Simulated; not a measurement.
# Rb2Br6H, r2SCAN: a self-consistent calculation at fixed positions

Program: an electronic-structure code (development build), plane waves with its own PAW datasets. The cell is a known structure type with other elements put in, at an estimated volume. It was generated, and needn't be a real material.

## Input

Lengths are in Å, energies in eV and positions fractional. Keys for the starting density, mixing and convergence are left out.

```yaml
crystal:
  lattice:
    - [0.0, 5.232791, 5.232791]
    - [5.232791, 0.0, 5.232791]
    - [5.232791, 5.232791, 0.0]
  atoms:
    - { symbol: Rb, position: [0.25, 0.25, 0.25] }
    - { symbol: Rb, position: [0.75, 0.75, 0.75] }
    - { symbol: Br, position: [0.75979, 0.24021, 0.24021] }
    - { symbol: Br, position: [0.24021, 0.75979, 0.24021] }
    - { symbol: Br, position: [0.24021, 0.75979, 0.75979] }
    - { symbol: Br, position: [0.75979, 0.24021, 0.75979] }
    - { symbol: Br, position: [0.24021, 0.24021, 0.75979] }
    - { symbol: Br, position: [0.75979, 0.75979, 0.24021] }
    - { symbol: H, position: [0.0, 0.0, 0.0] }
kpoints:
  mp_grid: { grid: [3, 3, 3], shift: [0.0, 0.0, 0.0] }
magnetization:
  spin_polarized: false
scf:
  occupations: { method: fermi_dirac }
  lower_state_search: "off"
hamiltonian:
  pseudopotentials: { kind: paw }
  xc: r2scan
basis:
  ecutwfc: 500
```

## Result

- Free energy: -23333.3639 eV per cell, -2592.5960 eV per atom (its zero depends on the PAW datasets)
- Energy extrapolated to zero smearing: -23333.1311 eV per cell
- Valence electrons: 61
- k-points at the start of the run: 4
- Spin: not polarised

Electrons near each atom are the smooth valence density's integral over a sphere (radii in Å: Rb 1.40, Br 1.40, H 0.66). The spheres may overlap, only waves up to 11 Å⁻¹ are summed, and the values aren't ionic charges.

| Atom | Electrons |
|---|---|
| Rb 1 | 7.44 |
| Rb 2 | 7.44 |
| Br 3 | 5.89 |
| Br 4 | 5.89 |
| Br 5 | 5.89 |
| Br 6 | 5.89 |
| Br 7 | 5.89 |
| Br 8 | 5.89 |
| H 9 | 0.33 |

Long-wave Fourier components of the smooth valence density, as its integral over the cell times exp(-iG·r), in electrons:

| h k l | d, Å | Re | Im |
|---|---|---|---|
| 0 1 0 | 6.042 | 2.85 | 0.00 |
| 1 0 0 | 6.042 | 2.85 | 0.00 |
| 1 1 1 | 6.042 | 2.85 | 0.00 |
| 0 0 1 | 6.042 | 2.85 | 0.00 |
| 0 1 1 | 5.233 | -1.90 | 0.00 |
| 1 0 1 | 5.233 | -1.90 | 0.00 |
| 1 1 0 | 5.233 | -1.90 | 0.00 |
| 1 -1 0 | 3.700 | 3.26 | 0.00 |
| 0 1 -1 | 3.700 | 3.26 | 0.00 |
| 1 0 -1 | 3.700 | 3.26 | 0.00 |
| 1 2 1 | 3.700 | 3.26 | 0.00 |
| 2 1 1 | 3.700 | 3.26 | 0.00 |
| 1 1 2 | 3.700 | 3.26 | 0.00 |
| 0 2 1 | 3.155 | 0.10 | 0.00 |

This state isn't known to be the ground state.
